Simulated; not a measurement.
# Co4B4Y3P3, PBE: a self-consistent calculation at fixed positions

Program: an electronic-structure code (development build), plane waves with its own PAW datasets. The cell is a known structure type with other elements put in, at an estimated volume. It was generated, and needn't be a real material.

## Input

Lengths are in Å, energies in eV and positions fractional. Keys for the starting density, mixing and convergence are left out.

```yaml
crystal:
  lattice:
    - [0.0, 3.753657, 0.0]
    - [3.753657, 0.0, 0.0]
    - [1.876828, 1.876828, -13.522985]
  atoms:
    - { symbol: Co, position: [0.10105, 0.60105, 0.7979] }
    - { symbol: Co, position: [0.60105, 0.10105, 0.7979] }
    - { symbol: Co, position: [0.89895, 0.39895, 0.2021] }
    - { symbol: Co, position: [0.39895, 0.89895, 0.2021] }
    - { symbol: B, position: [0.1471, 0.1471, 0.7058] }
    - { symbol: B, position: [0.8529, 0.8529, 0.2942] }
    - { symbol: B, position: [0.5578, 0.5578, 0.8844] }
    - { symbol: B, position: [0.4422, 0.4422, 0.1156] }
    - { symbol: "Y", position: [0.0, 0.0, 0.0] }
    - { symbol: P, position: [0.2037, 0.2037, 0.5926] }
    - { symbol: P, position: [0.7963, 0.7963, 0.4074] }
    - { symbol: P, position: [0.5, 0.5, 0.0] }
    - { symbol: "Y", position: [0.29935, 0.29935, 0.4013] }
    - { symbol: "Y", position: [0.70065, 0.70065, 0.5987] }
kpoints:
  mp_grid: { grid: [5, 5, 2], shift: [0.0, 0.0, 0.5] }
magnetization:
  spin_polarized: false
scf:
  occupations: { method: cold, width: 0.0237 }
  lower_state_search: "off"
hamiltonian:
  pseudopotentials: { kind: paw }
  xc: pbe
basis:
  ecutwfc: 420
```

## Result

- Free energy: -34940.2610 eV per cell, -2495.7329 eV per atom (its zero depends on the PAW datasets)
- Energy extrapolated to zero smearing: -34940.2608 eV per cell
- Valence electrons: 128
- k-points at the start of the run: 15
- Spin: not polarised

Electrons near each atom are the smooth valence density's integral over a sphere (radii in Å: Co 1.39, B 1.15, Y 1.40, P 1.39). The spheres may overlap, only waves up to 11 Å⁻¹ are summed, and the values aren't ionic charges.

| Atom | Electrons |
|---|---|
| Co 1 | 16.75 |
| Co 2 | 16.75 |
| Co 3 | 16.75 |
| Co 4 | 16.75 |
| B 5 | 3.42 |
| B 6 | 3.42 |
| B 7 | 3.38 |
| B 8 | 3.38 |
| Y 9 | 9.04 |
| P 10 | 5.57 |
| P 11 | 5.57 |
| P 12 | 6.10 |
| Y 13 | 9.14 |
| Y 14 | 9.14 |

Long-wave Fourier components of the smooth valence density, as its integral over the cell times exp(-iG·r), in electrons:

| h k l | d, Å | Re | Im |
|---|---|---|---|
| 0 0 1 | 13.523 | 12.7 | 0.00 |
| 0 0 2 | 6.761 | -33.8 | 0.00 |
| 0 0 3 | 4.508 | -29.5 | 0.00 |
| 0 1 0 | 3.718 | 0.20 | 0.00 |
| 0 1 1 | 3.718 | 0.20 | 0.00 |
| 1 0 0 | 3.718 | 0.20 | 0.00 |
| 1 0 1 | 3.718 | 0.20 | 0.00 |
| 0 1 2 | 3.465 | 5.05 | 0.00 |
| 0 1 -1 | 3.465 | 5.05 | 0.00 |
| 1 0 2 | 3.465 | 5.05 | 0.00 |
| 1 0 -1 | 3.465 | 5.05 | 0.00 |
| 0 0 4 | 3.381 | 13.0 | 0.00 |
| 0 1 3 | 3.084 | -3.03 | 0.00 |
| 0 1 -2 | 3.084 | -3.03 | 0.00 |

This state isn't known to be the ground state.
